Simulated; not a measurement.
# TiO3Eu, r2SCAN: a self-consistent calculation at fixed positions

Program: an electronic-structure code (development build), plane waves with its own PAW datasets. The cell is strained, with displaced atoms. It was generated, and needn't be a real material.

## Input

Lengths are in Å, energies in eV and positions fractional. Keys for the starting density, mixing and convergence are left out.

```yaml
crystal:
  lattice:
    - [3.966079, -0.095132, -0.027207]
    - [-0.095132, 4.001119, -0.013061]
    - [-0.027207, -0.013061, 3.723381]
  atoms:
    - { symbol: Ti, position: [0.492729, 0.504618, 0.482577] }
    - { symbol: O, position: [0.49229, 0.488256, 0.000595] }
    - { symbol: O, position: [0.996938, 0.493606, 0.504008] }
    - { symbol: O, position: [0.509805, 0.01534, 0.488881] }
    - { symbol: Eu, position: [0.00424, 0.008964, 0.014134] }
kpoints:
  mp_grid: { grid: [5, 5, 5], shift: [0.0, 0.5, 0.0] }
magnetization:
  spin_polarized: false
scf:
  occupations: { method: gaussian, width: 0.0868 }
  lower_state_search: standard
hamiltonian:
  pseudopotentials: { kind: paw }
  xc: r2scan
basis:
  ecutwfc: 500
```

## Result

- Free energy: -12992.0906 eV per cell, -2598.4181 eV per atom (its zero depends on the PAW datasets)
- Energy extrapolated to zero smearing: -12992.0713 eV per cell
- Valence electrons: 47
- k-points at the start of the run: 63
- Spin: not polarised

Electrons near each atom are the smooth valence density's integral over a sphere (radii in Å: Ti 1.40, O 0.95, Eu 1.40). The spheres may overlap, only waves up to 11 Å⁻¹ are summed, and the values aren't ionic charges.

| Atom | Electrons |
|---|---|
| Ti 1 | 12.28 |
| O 2 | 5.85 |
| O 3 | 5.77 |
| O 4 | 5.76 |
| Eu 5 | 14.67 |

Long-wave Fourier components of the smooth valence density, as the integral over the cell of the density times exp(-iG·r), in electrons:

| h k l | d, Å | Re | Im |
|---|---|---|---|
| 0 1 0 | 3.998 | -2.00 | -1.52 |
| 1 0 0 | 3.962 | -1.97 | -0.55 |
| 0 0 1 | 3.723 | -2.01 | -2.18 |
| 1 -1 0 | 2.884 | 11.8 | 0.63 |
| 1 1 0 | 2.749 | 11.3 | 0.32 |
| 0 1 -1 | 2.734 | 11.3 | 0.02 |
| 1 0 -1 | 2.733 | 11.2 | -0.85 |
| 0 1 1 | 2.715 | 11.1 | -0.86 |
| 1 0 1 | 2.694 | 11.0 | -0.11 |
| 1 -1 -1 | 2.286 | 12.4 | 0.87 |
| 1 -1 1 | 2.274 | 12.5 | -1.35 |
| 1 1 -1 | 2.228 | 12.0 | 0.50 |
| 1 1 1 | 2.196 | 11.7 | -1.63 |
| 0 2 0 | 1.999 | 19.8 | -0.83 |

This state isn't known to be the ground state. Spin polarisation was switched off, and a magnetic state may lie much lower.
